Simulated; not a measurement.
# O6Ho2H2, r2SCAN: a self-consistent calculation at fixed positions

Program: an electronic-structure code (development build), plane waves with its own PAW datasets. The cell is a known structure type with other elements put in, at an estimated volume. It was generated, and needn't be a real material.

## Input

Lengths are in Å, energies in eV and positions fractional. Keys for the starting density, mixing and convergence are left out.

```yaml
crystal:
  lattice:
    - [3.60830599, 0.0, 0.0]
    - [0.0, 7.21661197, 0.0]
    - [0.0, 0.0, 3.60830599]
  atoms:
    - { symbol: O, position: [0.5, 0.25, 0.0] }
    - { symbol: O, position: [0.5, 0.75, 0.0] }
    - { symbol: O, position: [0.0, 0.25, 0.5] }
    - { symbol: O, position: [0.0, 0.75, 0.5] }
    - { symbol: O, position: [0.5, 0.0, 0.5] }
    - { symbol: O, position: [0.5, 0.5, 0.5] }
    - { symbol: Ho, position: [0.0, 0.0, 0.0] }
    - { symbol: Ho, position: [0.0, 0.5, 0.0] }
    - { symbol: H, position: [0.5, 0.25, 0.5] }
    - { symbol: H, position: [0.5, 0.75, 0.5] }
kpoints:
  mp_grid: { grid: [5, 3, 5], shift: [0.0, 0.5, 0.0] }
magnetization:
  spin_polarized: true
scf:
  occupations: { method: fermi_dirac }
hamiltonian:
  pseudopotentials: { kind: paw }
  xc: r2scan
basis:
  ecutwfc: 500
```

## Result

- Free energy: -26104.7321 eV per cell, -2610.4732 eV per atom (its zero depends on the PAW datasets)
- Energy extrapolated to zero smearing: -26104.7016 eV per cell
- Valence electrons: 80
- k-points at the start of the run: 38 (the crystal's symmetry wasn't imposed)
- Spin: collinear
- Total spin moment of the cell: about 12.0 μB

Electrons near each atom are the smooth valence density's integral over a sphere (radii in Å: O 0.95, Ho 1.40, H 0.66). The spheres may overlap, only waves up to 11 Å⁻¹ are summed, and the values aren't ionic charges. The spin moments are the program's own, from other spheres that don't overlap.

| Atom | Electrons | Spin moment, μB |
|---|---|---|
| O 1 | 5.50 | 0.67 |
| O 2 | 5.50 | 0.67 |
| O 3 | 5.50 | 0.67 |
| O 4 | 5.50 | 0.67 |
| O 5 | 5.50 | 0.66 |
| O 6 | 5.50 | 0.66 |
| Ho 7 | 18.60 | 3.92 |
| Ho 8 | 18.60 | 3.92 |
| H 9 | 0.39 | -0.13 |
| H 10 | 0.39 | -0.13 |

Long-wave Fourier components of the smooth valence density, as its integral over the cell times exp(-iG·r), in electrons:

| h k l | d, Å | Re | Im |
|---|---|---|---|
| 0 0 1 | 3.608 | 19.1 | 0.00 |
| 1 0 0 | 3.608 | 19.1 | 0.00 |
| 0 2 0 | 3.608 | 19.1 | 0.00 |
| 1 0 1 | 2.551 | 16.5 | 0.00 |
| 1 0 -1 | 2.551 | 16.5 | 0.00 |
| 0 2 1 | 2.551 | 16.5 | 0.00 |
| 0 2 -1 | 2.551 | 16.5 | 0.00 |
| 1 2 0 | 2.551 | 16.5 | 0.00 |
| 1 -2 0 | 2.551 | 16.5 | 0.00 |
| 1 2 1 | 2.083 | 37.8 | 0.00 |
| 1 2 -1 | 2.083 | 37.8 | 0.00 |
| 1 -2 1 | 2.083 | 37.8 | 0.00 |
| 1 -2 -1 | 2.083 | 37.8 | 0.00 |
| 0 0 2 | 1.804 | 31.7 | 0.00 |

This state isn't known to be the ground state. An open f shell has many self-consistent states, and a run often ends in a higher one.
